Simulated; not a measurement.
# TiMn3N, PBEsol with spin-orbit coupling: a self-consistent calculation at fixed positions

Program: an electronic-structure code (development build), plane waves with its own PAW datasets. The cell is a known structure type with other elements put in, at an estimated volume. It was generated, and needn't be a real material.

## Input

Lengths are in Å, energies in eV and positions fractional. Keys for the starting density, mixing and convergence are left out.

```yaml
crystal:
  lattice:
    - [4.044717, 0.0, 0.0]
    - [0.0, 4.044717, 0.0]
    - [0.0, 0.0, 4.044717]
  atoms:
    - { symbol: Ti, position: [0.0, 0.0, 0.0], spin: 1, spin_axis: [0.63974, -0.75233, 0.15725] }
    - { symbol: Mn, position: [0.0, 0.5, 0.5], spin: 4.5, spin_axis: [0.63974, -0.75233, 0.15725] }
    - { symbol: Mn, position: [0.5, 0.0, 0.5], spin: 4.5, spin_axis: [0.63974, -0.75233, 0.15725] }
    - { symbol: Mn, position: [0.5, 0.5, 0.0], spin: 4.5, spin_axis: [0.63974, -0.75233, 0.15725] }
    - { symbol: "N", position: [0.5, 0.5, 0.5] }
kpoints:
  mp_grid: { grid: [5, 5, 5], shift: [0.0, 0.0, 0.0] }
magnetization:
  noncollinear: true
  spin_orbit: true
scf:
  occupations: { method: fermi_dirac, width: 0.0217 }
hamiltonian:
  pseudopotentials: { kind: paw_fr }
  xc: pbesol
basis:
  ecutwfc: 420
```

## Result

- Free energy: -14459.8977 eV per cell, -2891.9795 eV per atom (its zero depends on the PAW datasets)
- Energy extrapolated to zero smearing: -14459.8938 eV per cell
- Valence electrons: 62
- k-points at the start of the run: 63
- Spin: spinor wavefunctions
- Total spin moment of the cell: about (4.3, -5.0, 1.1) μB

Electrons near each atom are the smooth valence density's integral over a sphere (radii in Å: Ti 1.40, Mn 1.40, N 1.02). The spheres may overlap, only waves up to 11 Å⁻¹ are summed, and the values aren't ionic charges. The spin moments are the program's own, under a smooth weight round each atom that overlaps its neighbours', so an atom can show some of a neighbour's spin and they needn't add up to the total.

| Atom | Electrons | Spin moment (x, y, z), μB |
|---|---|---|
| Ti 1 | 10.76 | -0.64, 0.75, -0.16 |
| Mn 2 | 14.68 | 1.62, -1.91, 0.40 |
| Mn 3 | 14.68 | 1.62, -1.91, 0.40 |
| Mn 4 | 14.68 | 1.62, -1.91, 0.40 |
| N 5 | 4.98 | 0.28, -0.33, 0.07 |

Long-wave Fourier components of the smooth valence density, as its integral over the cell times exp(-iG·r), in electrons:

| h k l | d, Å | Re | Im |
|---|---|---|---|
| 0 0 1 | 4.045 | -7.13 | 0.00 |
| 0 1 0 | 4.045 | -7.13 | 0.00 |
| 1 0 0 | 4.045 | -7.13 | 0.00 |
| 0 1 1 | 2.860 | 0.05 | 0.00 |
| 0 1 -1 | 2.860 | 0.05 | 0.00 |
| 1 0 1 | 2.860 | 0.05 | 0.00 |
| 1 0 -1 | 2.860 | 0.05 | 0.00 |
| 1 1 0 | 2.860 | 0.05 | 0.00 |
| 1 -1 0 | 2.860 | 0.05 | 0.00 |
| 1 1 1 | 2.335 | 29.0 | 0.00 |
| 1 1 -1 | 2.335 | 29.0 | 0.00 |
| 1 -1 1 | 2.335 | 29.0 | 0.00 |
| 1 -1 -1 | 2.335 | 29.0 | 0.00 |
| 0 0 2 | 2.022 | 29.6 | 0.00 |

A later search on this cell and these settings reached a state 22 meV per atom lower, so the state above isn't the ground state.
